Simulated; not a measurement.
# Si2Cu4Mg2Se7, r2SCAN: a self-consistent calculation at fixed positions

Program: an electronic-structure code (development build), plane waves with its own PAW datasets. The cell is a crystal's, with a point defect. It was generated, and needn't be a real material.

## Input

Lengths are in Å, energies in eV and positions fractional. Keys for the starting density, mixing and convergence are left out.

```yaml
crystal:
  lattice:
    - [8.002906, -0.067564, -0.042157]
    - [-0.057743, 6.989389, 0.003126]
    - [-0.034492, 0.002993, 6.535124]
  atoms:
    - { symbol: Si, position: [0.991915, 0.3082, 0.993144] }
    - { symbol: Si, position: [0.485913, 0.691521, 0.48524] }
    - { symbol: Cu, position: [0.269918, 0.154119, 0.489209], spin: 1.0 }
    - { symbol: Cu, position: [0.25931, 0.800097, 0.981281], spin: 1.0 }
    - { symbol: Cu, position: [0.735638, 0.156422, 0.49542], spin: 1.0 }
    - { symbol: Cu, position: [0.764423, 0.804515, 0.995162], spin: 1.0 }
    - { symbol: Mg, position: [0.010974, 0.679604, 0.521627] }
    - { symbol: Mg, position: [0.509336, 0.353176, 0.963279] }
    - { symbol: Se, position: [0.230483, 0.146251, 0.13152] }
    - { symbol: Se, position: [0.272869, 0.839211, 0.641491] }
    - { symbol: Se, position: [0.77429, 0.126486, 0.142181] }
    - { symbol: Se, position: [0.72483, 0.828573, 0.635469] }
    - { symbol: Se, position: [0.97848, 0.294306, 0.673882] }
    - { symbol: Se, position: [0.488207, 0.67905, 0.172924] }
    - { symbol: Se, position: [0.977583, 0.638608, 0.114686] }
kpoints:
  mp_grid: { grid: [3, 3, 3], shift: [0.0, 0.5, 0.5] }
magnetization:
  spin_polarized: true
scf:
  occupations: { method: fermi_dirac }
hamiltonian:
  pseudopotentials: { kind: paw }
  xc: r2scan
total_charge: 1
basis:
  ecutwfc: 500
```

## Result

- Free energy: -70013.8425 eV per cell, -4667.5895 eV per atom (its zero depends on the PAW datasets)
- Energy extrapolated to zero smearing: -70013.7886 eV per cell
- Valence electrons: 215
- k-points at the start of the run: 14
- Spin: collinear, with every site's spin moment under 0.01 μB

Electrons near each atom are the smooth valence density's integral over a sphere (radii in Å: Si 1.40, Cu 1.40, Mg 1.40, Se 1.40). The spheres may overlap, only waves up to 11 Å⁻¹ are summed, and the values aren't ionic charges.

| Atom | Electrons |
|---|---|
| Si 1 | 3.59 |
| Si 2 | 3.67 |
| Cu 3 | 18.26 |
| Cu 4 | 18.53 |
| Cu 5 | 18.37 |
| Cu 6 | 18.63 |
| Mg 7 | 8.81 |
| Mg 8 | 8.57 |
| Se 9 | 15.06 |
| Se 10 | 15.32 |
| Se 11 | 15.14 |
| Se 12 | 15.18 |
| Se 13 | 15.24 |
| Se 14 | 15.37 |
| Se 15 | 15.17 |

Long-wave Fourier components of the smooth valence density, as its integral over the cell times exp(-iG·r), in electrons:

| h k l | d, Å | Re | Im |
|---|---|---|---|
| 1 0 0 | 8.002 | 11.1 | 2.76 |
| 0 1 0 | 6.989 | 34.4 | 18.9 |
| 0 0 1 | 6.535 | 11.1 | -5.51 |
| 1 -1 0 | 5.308 | -7.95 | 7.87 |
| 1 1 0 | 5.221 | -5.43 | -9.03 |
| 1 0 -1 | 5.088 | -5.06 | -8.61 |
| 1 0 1 | 5.035 | -4.32 | 9.27 |
| 0 1 1 | 4.775 | -21.2 | 35.7 |
| 0 1 -1 | 4.771 | -7.00 | 29.8 |
| 1 -1 -1 | 4.135 | 15.2 | 4.80 |
| 1 -1 1 | 4.105 | 8.43 | -13.8 |
| 1 1 -1 | 4.091 | -0.36 | 6.13 |
| 1 1 1 | 4.066 | 14.6 | 3.55 |
| 2 0 0 | 4.001 | -56.3 | 13.6 |

This state isn't known to be the ground state.
